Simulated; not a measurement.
# Nd2Cr2As2S2, revPBE: a self-consistent calculation at fixed positions

Program: an electronic-structure code (development build), plane waves with its own PAW datasets. The cell is a known structure type with other elements put in, then strained and with its atoms displaced. It was generated, and needn't be a real material.

## Input

Lengths are in Å, energies in eV and positions fractional. Keys for the starting density, mixing and convergence are left out.

```yaml
crystal:
  lattice:
    - [4.231192, -0.000175, -0.0012]
    - [-0.000175, 4.23335, 0.000451]
    - [-0.002684, 0.001009, 9.464488]
  atoms:
    - { symbol: Nd, position: [0.247061, 0.26959, 0.130797] }
    - { symbol: Nd, position: [0.747632, 0.756086, 0.85922] }
    - { symbol: Cr, position: [0.785785, 0.234442, 0.510574] }
    - { symbol: Cr, position: [0.27401, 0.739014, 0.483311] }
    - { symbol: As, position: [0.23271, 0.243908, 0.660267] }
    - { symbol: As, position: [0.770698, 0.757746, 0.352772] }
    - { symbol: S, position: [0.71664, 0.273212, 0.001708] }
    - { symbol: S, position: [0.20745, 0.761517, 0.007228] }
kpoints:
  mp_grid: { grid: [4, 4, 2], shift: [0.5, 0.0, 0.0] }
magnetization:
  spin_polarized: false
scf:
  occupations: { method: fermi_dirac }
  lower_state_search: "off"
hamiltonian:
  pseudopotentials: { kind: paw }
  xc: revpbe
total_charge: -1
basis:
  ecutwfc: 420
```

## Result

- Free energy: -32956.7459 eV per cell, -4119.5932 eV per atom (its zero depends on the PAW datasets)
- Energy extrapolated to zero smearing: -32956.1254 eV per cell
- Valence electrons: 99
- k-points at the start of the run: 16
- Spin: not polarised

Electrons near each atom are the smooth valence density's integral over a sphere (radii in Å: Nd 1.40, Cr 1.40, As 1.40, S 1.32). The spheres may overlap, only waves up to 11 Å⁻¹ are summed, and the values aren't ionic charges.

| Atom | Electrons |
|---|---|
| Nd 1 | 12.10 |
| Nd 2 | 11.92 |
| Cr 3 | 13.29 |
| Cr 4 | 13.26 |
| As 5 | 14.17 |
| As 6 | 14.26 |
| S 7 | 5.93 |
| S 8 | 5.93 |

Long-wave Fourier components of the smooth valence density, as its integral over the cell times exp(-iG·r), in electrons:

| h k l | d, Å | Re | Im |
|---|---|---|---|
| 0 0 1 | 9.464 | -15.0 | 0.37 |
| 0 0 2 | 4.732 | 20.4 | 0.94 |
| 0 1 0 | 4.233 | 0.29 | 0.10 |
| 1 0 0 | 4.231 | 3.97 | -0.15 |
| 0 1 1 | 3.865 | 6.53 | -0.02 |
| 0 1 -1 | 3.864 | -9.91 | -2.23 |
| 1 0 -1 | 3.864 | -6.26 | -0.96 |
| 1 0 1 | 3.862 | 1.95 | -1.08 |
| 0 1 2 | 3.155 | -36.5 | 1.60 |
| 1 0 -2 | 3.155 | 30.1 | 1.35 |
| 0 0 3 | 3.155 | -4.40 | -5.17 |
| 0 1 -2 | 3.155 | 36.0 | -0.35 |
| 1 0 2 | 3.153 | -30.0 | 0.17 |
| 1 -1 0 | 2.993 | 10.1 | 4.34 |

This state isn't known to be the ground state.
